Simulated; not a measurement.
# Li6Hg2, a composed functional: a self-consistent calculation at fixed positions

Program: an electronic-structure code (development build), plane waves with its own PAW datasets. The cell is strained, with displaced atoms. It was generated, and needn't be a real material.

## Input

Lengths are in Å, energies in eV and positions fractional. Keys for the starting density, mixing and convergence are left out.

```yaml
crystal:
  lattice:
    - [-3.292937, -0.019296, 3.266118]
    - [3.252503, 0.010694, 3.225684]
    - [0.02999, 6.457343, -0.008602]
  atoms:
    - { symbol: Li, position: [0.993169, 0.550351, 0.219642] }
    - { symbol: Li, position: [0.474758, 0.960814, 0.749435] }
    - { symbol: Li, position: [0.98991, 0.481156, 0.768851] }
    - { symbol: Li, position: [0.500279, 0.962791, 0.231888] }
    - { symbol: Hg, position: [0.013431, 0.99203, 0.988668] }
    - { symbol: Hg, position: [0.508506, 0.499219, 0.510134] }
    - { symbol: Li, position: [0.019078, 0.025078, 0.454909] }
    - { symbol: Li, position: [0.458744, 0.524979, 0.033915] }
kpoints:
  mp_grid: { grid: [4, 4, 3], shift: [0.0, 0.0, 0.0] }
magnetization:
  spin_polarized: false
scf:
  occupations: { method: tetrahedron }
  lower_state_search: "off"
hamiltonian:
  pseudopotentials: { kind: paw }
  xc:
    exchange: { pbe: { weight: 1.0, kappa: 0.485, mu: 0.1611 } }
    correlation: pbesol
basis:
  ecutwfc: 420
```

## Result

- Free energy: -28667.1129 eV per cell, -3583.3891 eV per atom (its zero depends on the PAW datasets)
- Valence electrons: 58
- k-points at the start of the run: 26
- Spin: not polarised

Electrons near each atom are the smooth valence density's integral over a sphere (radii in Å: Li 1.40, Hg 1.40). The spheres may overlap, only waves up to 11 Å⁻¹ are summed, and the values aren't ionic charges.

| Atom | Electrons |
|---|---|
| Li 1 | 2.80 |
| Li 2 | 2.75 |
| Li 3 | 2.74 |
| Li 4 | 2.75 |
| Hg 5 | 18.66 |
| Hg 6 | 18.59 |
| Li 7 | 2.55 |
| Li 8 | 2.64 |

Long-wave Fourier components of the smooth valence density, as its integral over the cell times exp(-iG·r), in electrons:

| h k l | d, Å | Re | Im |
|---|---|---|---|
| 0 0 1 | 6.457 | 1.16 | 1.21 |
| 1 0 0 | 4.638 | 0.05 | -1.50 |
| 0 1 0 | 4.581 | -0.02 | 2.30 |
| 1 0 -1 | 3.782 | 25.6 | -2.27 |
| 1 0 1 | 3.752 | 25.7 | -2.29 |
| 0 1 1 | 3.744 | 25.6 | 1.44 |
| 0 1 -1 | 3.728 | 23.9 | 1.71 |
| 1 -1 0 | 3.272 | 22.7 | -1.69 |
| 1 1 0 | 3.246 | 22.9 | -2.46 |
| 0 0 2 | 3.229 | 22.0 | -0.29 |
| 1 -1 -1 | 2.930 | -0.85 | -0.95 |
| 1 -1 1 | 2.908 | -1.10 | 0.24 |
| 1 1 -1 | 2.903 | -1.73 | 0.05 |
| 1 1 1 | 2.897 | 0.39 | 1.62 |

This state isn't known to be the ground state.
